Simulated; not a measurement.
# PaO2, Hartree-Fock: a self-consistent calculation at fixed positions

Program: an electronic-structure code (development build), plane waves with its own PAW datasets. The cell matches entry 1539308 of the Crystallography Open Database, at 0.982 times its volume per atom.

## Input

Lengths are in Å, energies in eV and positions fractional. Keys for the starting density, mixing and convergence are left out.

```yaml
crystal:
  lattice:
    - [0.0, 2.742238, 2.742238]
    - [2.742238, 0.0, 2.742238]
    - [2.742238, 2.742238, 0.0]
  atoms:
    - { symbol: Pa, position: [0.0, 0.0, 0.0] }
    - { symbol: O, position: [0.25, 0.25, 0.25] }
    - { symbol: O, position: [0.75, 0.75, 0.75] }
kpoints:
  mp_grid: { grid: [3, 3, 3], shift: [0, 0, 0] }
magnetization:
  spin_polarized: false
scf:
  occupations: { method: fermi_dirac, width: 0.0155 }
hamiltonian:
  pseudopotentials: { kind: paw }
  xc: hf
basis:
  ecutwfc: 420
```

## Result

The hybrid ran on the mesh above. Its free energy and density were then corrected to a 6×6×6 mesh, by adding the change that a PBE run showed between the two meshes.

- Free energy: -14607.7900 eV per cell, -4869.2633 eV per atom (its zero depends on the PAW datasets)
- Valence electrons: 25
- k-points at the start of the run: 4
- Spin: not polarised

Electrons near each atom are the smooth valence density's integral over a sphere (radii in Å: Pa 1.40, O 0.95). The spheres may overlap, only waves up to 11 Å⁻¹ are summed, and the values aren't ionic charges.

| Atom | Electrons |
|---|---|
| Pa 1 | 9.28 |
| O 2 | 5.92 |
| O 3 | 5.92 |

Long-wave Fourier components of the smooth valence density, as its integral over the cell times exp(-iG·r), in electrons:

| h k l | d, Å | Re | Im |
|---|---|---|---|
| 0 0 1 | 3.167 | 4.81 | 0.00 |
| 0 1 0 | 3.167 | 4.81 | 0.00 |
| 1 0 0 | 3.167 | 4.81 | 0.00 |
| 1 1 1 | 3.167 | 4.81 | 0.00 |
| 0 1 1 | 2.742 | -4.92 | 0.00 |
| 1 0 1 | 2.742 | -4.92 | 0.00 |
| 1 1 0 | 2.742 | -4.92 | 0.00 |
| 1 2 1 | 1.939 | 7.29 | 0.00 |
| 2 1 1 | 1.939 | 7.29 | 0.00 |
| 0 1 -1 | 1.939 | 7.29 | 0.00 |
| 1 0 -1 | 1.939 | 7.29 | 0.00 |
| 1 1 2 | 1.939 | 7.29 | 0.00 |
| 1 -1 0 | 1.939 | 7.29 | 0.00 |
| 0 1 2 | 1.654 | 0.52 | 0.00 |

A later search on this cell and these settings reached a lower state, so the state above isn't the ground state.
